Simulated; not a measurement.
# Sr2H2I2, ωPBEh: a self-consistent calculation at fixed positions

Program: an electronic-structure code (development build), plane waves with its own PAW datasets. The cell is strained, with displaced atoms. It was generated, and needn't be a real material.

## Input

Lengths are in Å, energies in eV and positions fractional. Keys for the starting density, mixing and convergence are left out.

```yaml
crystal:
  lattice:
    - [4.466422, -0.174016, -0.001036]
    - [-0.174016, 4.058137, -0.096857]
    - [-0.002004, -0.187243, 8.472734]
  atoms:
    - { symbol: Sr, position: [0.968335, 0.503298, 0.213854] }
    - { symbol: Sr, position: [0.480954, 0.975661, 0.802778] }
    - { symbol: H, position: [0.010673, 0.989321, 0.985508] }
    - { symbol: H, position: [0.541085, 0.477452, 0.002764] }
    - { symbol: I, position: [0.981561, 0.528986, 0.707317] }
    - { symbol: I, position: [0.502938, 0.986096, 0.280786] }
kpoints:
  mp_grid: { grid: [3, 3, 1], shift: [0, 0, 0] }
magnetization:
  spin_polarized: false
scf:
  occupations: { method: methfessel_paxton, width: 0.0913 }
hamiltonian:
  pseudopotentials: { kind: paw }
  xc: wpbeh
basis:
  ecutwfc: 420
```

## Result

The hybrid ran on the mesh above. Its free energy and density were then corrected to a 4×5×2 mesh, by adding the change that a PBE run showed between the two meshes.

- Free energy: -22156.5431 eV per cell, -3692.7572 eV per atom (its zero depends on the PAW datasets)
- Valence electrons: 56
- k-points at the start of the run: 5
- Spin: not polarised

Electrons near each atom are the smooth valence density's integral over a sphere (radii in Å: Sr 1.40, H 0.66, I 1.40). The spheres may overlap, only waves up to 11 Å⁻¹ are summed, and the values aren't ionic charges.

| Atom | Electrons |
|---|---|
| Sr 1 | 8.07 |
| Sr 2 | 8.06 |
| H 3 | 0.61 |
| H 4 | 0.62 |
| I 5 | 15.25 |
| I 6 | 15.27 |

Long-wave Fourier components of the smooth valence density, as its integral over the cell times exp(-iG·r), in electrons:

| h k l | d, Å | Re | Im |
|---|---|---|---|
| 0 0 1 | 8.466 | -0.25 | -0.42 |
| 1 0 0 | 4.455 | -0.14 | 2.50 |
| 0 0 2 | 4.233 | -31.7 | -0.45 |
| 0 1 0 | 4.045 | 0.09 | 4.36 |
| 1 0 -1 | 3.948 | -2.19 | -12.9 |
| 1 0 1 | 3.937 | -0.76 | 12.5 |
| 0 1 -1 | 3.717 | 3.17 | 11.4 |
| 0 1 1 | 3.586 | -0.40 | -12.3 |
| 1 -1 0 | 3.125 | -28.4 | -3.30 |
| 1 0 -2 | 3.074 | -1.02 | 12.6 |
| 1 0 2 | 3.063 | 1.62 | -15.5 |
| 0 1 -2 | 2.994 | -0.47 | -17.1 |
| 1 -1 1 | 2.963 | 6.32 | 0.60 |
| 1 -1 -1 | 2.900 | 0.76 | -0.65 |

This state isn't known to be the ground state.
